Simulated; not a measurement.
# PdCoO2, B3LYP: a self-consistent calculation at fixed positions

Program: an electronic-structure code (development build), plane waves with its own PAW datasets. The cell is strained, with displaced atoms. It was generated, and needn't be a real material.

## Input

Lengths are in Å, energies in eV and positions fractional. Keys for the starting density, mixing and convergence are left out.

```yaml
crystal:
  lattice:
    - [1.335402, 2.449571, -0.059532]
    - [-1.433301, 2.506093, -0.032751]
    - [-0.023471, -1.763503, 6.027895]
  atoms:
    - { symbol: Pd, position: [0.980566, 0.013637, 0.015891], spin: 1.0 }
    - { symbol: Co, position: [0.507676, 0.445356, 0.501989], spin: -3.0 }
    - { symbol: O, position: [0.026928, 0.19353, 0.358209] }
    - { symbol: O, position: [0.91772, 0.929589, 0.664561] }
kpoints:
  mp_grid: { grid: [5, 5, 2], shift: [0, 0, 0] }
magnetization:
  spin_polarized: true
scf:
  occupations: { method: fermi_dirac }
hamiltonian:
  pseudopotentials: { kind: paw }
  xc: b3lyp
basis:
  ecutwfc: 420
```

## Result

The hybrid ran on the mesh above. Its free energy and density were then corrected to a 8×7×3 mesh, by adding the change that a BLYP run showed between the two meshes.

- Free energy: -13253.2556 eV per cell, -3313.3139 eV per atom (its zero depends on the PAW datasets)
- Valence electrons: 47
- k-points at the start of the run: 26
- Spin: collinear
- Total spin moment of the cell: about 0.4 μB

Electrons near each atom are the smooth valence density's integral over a sphere (radii in Å: Pd 1.40, Co 1.39, O 0.95). The spheres may overlap, only waves up to 11 Å⁻¹ are summed, and the values aren't ionic charges. The spin moments are the program's own, from other spheres that don't overlap.

| Atom | Electrons | Spin moment, μB |
|---|---|---|
| Pd 1 | 17.26 | 0.32 |
| Co 2 | 18.96 | 0.02 |
| O 3 | 5.94 | 0.01 |
| O 4 | 5.83 | 0.01 |

Long-wave Fourier components of the smooth valence density, as its integral over the cell times exp(-iG·r), in electrons:

| h k l | d, Å | Re | Im |
|---|---|---|---|
| 0 0 1 | 5.993 | -5.98 | -0.92 |
| 0 0 2 | 2.997 | 20.8 | -2.21 |
| 1 1 -1 | 2.465 | 2.96 | -2.65 |
| 0 1 0 | 2.435 | 3.83 | -6.48 |
| 0 1 -1 | 2.372 | 21.0 | 3.40 |
| 1 1 0 | 2.364 | 22.4 | 2.86 |
| 1 0 0 | 2.343 | 5.00 | 2.82 |
| 1 0 -1 | 2.316 | 17.6 | 1.16 |
| 1 1 -2 | 2.204 | 11.2 | 5.77 |
| 0 1 1 | 2.156 | 11.7 | 4.75 |
| 1 0 1 | 2.069 | 12.5 | -0.98 |
| 0 1 -2 | 2.030 | -7.06 | -1.24 |
| 1 0 -2 | 2.014 | -6.19 | 1.36 |
| 1 1 1 | 2.004 | -7.50 | -1.49 |

This state isn't known to be the ground state. A hybrid can settle in a wrong state on a partly filled d or f shell, so these values are doubtful.
